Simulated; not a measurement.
# PrNi2Si2, r2SCAN: a self-consistent calculation at fixed positions

Program: an electronic-structure code (development build), plane waves with its own PAW datasets. The cell is a known structure type with other elements put in, at an estimated volume. It was generated, and needn't be a real material.

## Input

Lengths are in Å, energies in eV and positions fractional. Keys for the starting density, mixing and convergence are left out.

```yaml
crystal:
  lattice:
    - [0.0, 4.007799, 0.0]
    - [4.007799, 0.0, 0.0]
    - [2.003899, 2.003899, -4.801437]
  atoms:
    - { symbol: Pr, position: [0.0, 0.0, 0.0] }
    - { symbol: Ni, position: [0.75, 0.25, 0.5] }
    - { symbol: Ni, position: [0.25, 0.75, 0.5] }
    - { symbol: Si, position: [0.368, 0.368, 0.264] }
    - { symbol: Si, position: [0.632, 0.632, 0.736] }
kpoints:
  mp_grid: { grid: [5, 5, 4], shift: [0.5, 0.5, 0.5] }
magnetization:
  spin_polarized: false
scf:
  occupations: { method: fermi_dirac }
  lower_state_search: standard
hamiltonian:
  pseudopotentials: { kind: paw }
  xc: r2scan
basis:
  ecutwfc: 500
```

## Result

- Free energy: -19920.3482 eV per cell, -3984.0696 eV per atom (its zero depends on the PAW datasets)
- Energy extrapolated to zero smearing: -19920.1899 eV per cell
- Valence electrons: 57
- k-points at the start of the run: 30
- Spin: not polarised

Electrons near each atom are the smooth valence density's integral over a sphere (radii in Å: Pr 1.40, Ni 1.38, Si 1.40). The spheres may overlap, only waves up to 11 Å⁻¹ are summed, and the values aren't ionic charges.

| Atom | Electrons |
|---|---|
| Pr 1 | 10.45 |
| Ni 2 | 18.01 |
| Ni 3 | 18.01 |
| Si 4 | 3.73 |
| Si 5 | 3.73 |

Long-wave Fourier components of the smooth valence density, as its integral over the cell times exp(-iG·r), in electrons:

| h k l | d, Å | Re | Im |
|---|---|---|---|
| 0 0 1 | 4.801 | -23.5 | 0.00 |
| 0 1 0 | 3.699 | 4.83 | 0.00 |
| 0 1 1 | 3.699 | 4.83 | 0.00 |
| 1 0 0 | 3.699 | 4.83 | 0.00 |
| 1 0 1 | 3.699 | 4.83 | 0.00 |
| 1 -1 0 | 2.834 | -19.8 | 0.00 |
| 1 1 1 | 2.834 | -19.8 | 0.00 |
| 0 1 -1 | 2.501 | 4.92 | 0.00 |
| 1 0 -1 | 2.501 | 4.92 | 0.00 |
| 0 1 2 | 2.501 | 4.92 | 0.00 |
| 1 0 2 | 2.501 | 4.92 | 0.00 |
| 1 1 0 | 2.441 | 28.0 | 0.00 |
| 1 1 2 | 2.441 | 28.0 | 0.00 |
| 1 -1 1 | 2.441 | 28.0 | 0.00 |

This state isn't known to be the ground state.
